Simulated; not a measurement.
# Ba2CaMoO6, a composed functional: a self-consistent calculation at fixed positions

Program: an electronic-structure code (development build), plane waves with its own PAW datasets. The cell is strained, with displaced atoms. It was generated, and needn't be a real material.

## Input

Lengths are in Å, energies in eV and positions fractional. Keys for the starting density, mixing and convergence are left out.

```yaml
crystal:
  lattice:
    - [0.149491, 4.132627, 4.258056]
    - [4.302312, 0.107594, 4.299952]
    - [4.326384, 4.198595, 0.083523]
  atoms:
    - { symbol: Ba, position: [0.234831, 0.250439, 0.260829] }
    - { symbol: Ba, position: [0.734318, 0.808723, 0.732578] }
    - { symbol: Ca, position: [0.026618, 0.991891, 0.999417] }
    - { symbol: Mo, position: [0.505799, 0.482223, 0.525089] }
    - { symbol: O, position: [0.803554, 0.231657, 0.288037] }
    - { symbol: O, position: [0.28525, 0.72638, 0.309047] }
    - { symbol: O, position: [0.264634, 0.702316, 0.771349] }
    - { symbol: O, position: [0.744114, 0.28735, 0.715191] }
    - { symbol: O, position: [0.28077, 0.299832, 0.721112] }
    - { symbol: O, position: [0.785563, 0.729478, 0.272522] }
kpoints:
  mp_grid: { grid: [4, 4, 4], shift: [0.0, 0.0, 0.5] }
magnetization:
  spin_polarized: false
scf:
  occupations: { method: cold, width: 0.0239 }
  lower_state_search: "off"
hamiltonian:
  pseudopotentials: { kind: paw }
  xc: { exchange: r2scan, correlation: pbesol }
basis:
  ecutwfc: 500
```

## Result

- Free energy: -22181.0033 eV per cell, -2218.1003 eV per atom (its zero depends on the PAW datasets)
- Energy extrapolated to zero smearing: -22181.0033 eV per cell
- Valence electrons: 80
- k-points at the start of the run: 32
- Spin: not polarised

Electrons near each atom are the smooth valence density's integral over a sphere (radii in Å: Ba 1.40, Ca 1.40, Mo 1.40, O 0.95). The spheres may overlap, only waves up to 11 Å⁻¹ are summed, and the values aren't ionic charges.

| Atom | Electrons |
|---|---|
| Ba 1 | 7.39 |
| Ba 2 | 7.37 |
| Ca 3 | 8.82 |
| Mo 4 | 14.23 |
| O 5 | 5.74 |
| O 6 | 5.83 |
| O 7 | 5.75 |
| O 8 | 5.86 |
| O 9 | 5.89 |
| O 10 | 5.70 |

Long-wave Fourier components of the smooth valence density, as its integral over the cell times exp(-iG·r), in electrons:

| h k l | d, Å | Re | Im |
|---|---|---|---|
| 1 1 1 | 4.974 | -9.94 | 1.50 |
| 0 0 1 | 4.847 | -9.38 | 1.76 |
| 0 1 0 | 4.805 | -6.04 | -0.94 |
| 1 0 0 | 4.745 | -2.80 | -0.91 |
| 1 1 0 | 4.236 | 17.0 | 2.49 |
| 0 1 1 | 4.236 | 16.6 | -0.50 |
| 1 0 1 | 4.109 | 16.2 | -8.72 |
| 1 2 1 | 3.040 | 11.6 | -1.00 |
| 1 1 2 | 3.012 | 12.9 | 0.41 |
| 2 1 1 | 2.963 | 11.0 | 1.25 |
| 1 0 -1 | 2.952 | 10.5 | 2.61 |
| 0 1 -1 | 2.936 | 10.8 | 5.08 |
| 1 -1 0 | 2.890 | 10.5 | 2.57 |
| 1 2 2 | 2.600 | -0.53 | 0.87 |

This state isn't known to be the ground state.
